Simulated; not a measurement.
# Sn3La, PBEsol: a self-consistent calculation at fixed positions

Program: an electronic-structure code (development build), plane waves with its own PAW datasets. The cell is a known structure type with other elements put in, at an estimated volume. It was generated, and needn't be a real material.

## Input

Lengths are in Å, energies in eV and positions fractional. Keys for the starting density, mixing and convergence are left out.

```yaml
crystal:
  lattice:
    - [4.704966, 0.0, 0.0]
    - [0.0, 4.704966, 0.0]
    - [0.0, 0.0, 4.704966]
  atoms:
    - { symbol: Sn, position: [0.0, 0.5, 0.5] }
    - { symbol: Sn, position: [0.5, 0.0, 0.5] }
    - { symbol: Sn, position: [0.5, 0.5, 0.0] }
    - { symbol: La, position: [0.0, 0.0, 0.0] }
kpoints:
  mp_grid: { grid: [4, 4, 4], shift: [0.5, 0.5, 0.5] }
magnetization:
  spin_polarized: false
scf:
  occupations: { method: methfessel_paxton, width: 0.0129 }
  lower_state_search: "off"
hamiltonian:
  pseudopotentials: { kind: paw }
  xc: pbesol
basis:
  ecutwfc: 420
```

## Result

- Free energy: -24013.1854 eV per cell, -6003.2964 eV per atom (its zero depends on the PAW datasets)
- Energy extrapolated to zero smearing: -24013.1854 eV per cell
- Valence electrons: 53
- k-points at the start of the run: 4
- Spin: not polarised

Electrons near each atom are the smooth valence density's integral over a sphere (radii in Å: Sn 1.40, La 1.40). The spheres may overlap, only waves up to 11 Å⁻¹ are summed, and the values aren't ionic charges.

| Atom | Electrons |
|---|---|
| Sn 1 | 12.26 |
| Sn 2 | 12.26 |
| Sn 3 | 12.26 |
| La 4 | 8.30 |

Long-wave Fourier components of the smooth valence density, as its integral over the cell times exp(-iG·r), in electrons:

| h k l | d, Å | Re | Im |
|---|---|---|---|
| 0 0 1 | 4.705 | -3.90 | 0.00 |
| 0 1 0 | 4.705 | -3.90 | 0.00 |
| 1 0 0 | 4.705 | -3.90 | 0.00 |
| 0 1 1 | 3.327 | -4.22 | 0.00 |
| 0 1 -1 | 3.327 | -4.22 | 0.00 |
| 1 0 1 | 3.327 | -4.22 | 0.00 |
| 1 0 -1 | 3.327 | -4.22 | 0.00 |
| 1 1 0 | 3.327 | -4.22 | 0.00 |
| 1 -1 0 | 3.327 | -4.22 | 0.00 |
| 1 1 1 | 2.716 | 25.5 | 0.00 |
| 1 1 -1 | 2.716 | 25.5 | 0.00 |
| 1 -1 1 | 2.716 | 25.5 | 0.00 |
| 1 -1 -1 | 2.716 | 25.5 | 0.00 |
| 0 0 2 | 2.353 | 21.4 | 0.00 |

This state isn't known to be the ground state.
